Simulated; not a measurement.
# TaCuN2, r2SCAN: a self-consistent calculation at fixed positions

Program: an electronic-structure code (development build), plane waves with its own PAW datasets. The cell is a slab in vacuum. It was generated, and needn't be a real material.

## Input

Lengths are in Å, energies in eV and positions fractional. Keys for the starting density, mixing and convergence are left out.

```yaml
crystal:
  lattice:
    - [3.154533, 0.0, 0.0]
    - [0.061327, 6.050407, 0.0]
    - [0.0, 0.0, 18.36375895]
  atoms:
    - { symbol: Ta, position: [0.746521, 0.448396, 0.508274] }
    - { symbol: Cu, position: [0.244613, 0.919886, 0.50040685], spin: 1.0 }
    - { symbol: "N", position: [0.208597, 0.255577, 0.5371318] }
    - { symbol: "N", position: [0.248149, 0.601219, 0.4628682] }
kpoints:
  mp_grid: { grid: [6, 3, 1], shift: [0.0, 0.0, 0.0] }
magnetization:
  spin_polarized: true
scf:
  occupations: { method: cold, width: 0.0128 }
hamiltonian:
  pseudopotentials: { kind: paw }
  xc: r2scan
efield:
  axis: 3
  dipole_correction: true
  amplitude: -0.23
basis:
  ecutwfc: 500
```

## Result

- Free energy: -17342.5867 eV per cell, -4335.6467 eV per atom (its zero depends on the PAW datasets)
- Energy extrapolated to zero smearing: -17342.5866 eV per cell
- Valence electrons: 42
- k-points at the start of the run: 10
- Spin: collinear
- Total spin moment of the cell: about 0.0 μB

Electrons near each atom are the smooth valence density's integral over a sphere (radii in Å: Ta 1.40, Cu 1.40, N 1.02). The spheres may overlap, only waves up to 11 Å⁻¹ are summed, and the values aren't ionic charges. The spin moments are the program's own, from other spheres that don't overlap.

| Atom | Electrons | Spin moment, μB |
|---|---|---|
| Ta 1 | 11.52 | -0.17 |
| Cu 2 | 18.24 | 0.10 |
| N 3 | 4.89 | 0.25 |
| N 4 | 4.91 | 0.26 |

Long-wave Fourier components of the smooth valence density, as the integral over the cell of the density times exp(-iG·r), in electrons:

| h k l | d, Å | Re | Im |
|---|---|---|---|
| 0 0 1 | 18.364 | -41.1 | 0.73 |
| 0 0 2 | 9.182 | 38.7 | -1.35 |
| 0 0 3 | 6.121 | -35.1 | 1.82 |
| 0 1 0 | 6.050 | 1.51 | 3.24 |
| 0 1 1 | 5.747 | 0.19 | -2.90 |
| 0 1 -1 | 5.747 | -3.68 | -3.73 |
| 0 1 2 | 5.052 | -1.23 | 2.75 |
| 0 1 -2 | 5.052 | 6.03 | 4.30 |
| 0 0 4 | 4.591 | 30.9 | -2.12 |
| 0 1 3 | 4.303 | 1.53 | -2.81 |
| 0 1 -3 | 4.303 | -8.22 | -4.84 |
| 0 0 5 | 3.673 | -26.5 | 2.27 |
| 0 1 4 | 3.657 | -1.16 | 3.04 |
| 0 1 -4 | 3.657 | 10.0 | 5.28 |

This state isn't known to be the ground state.
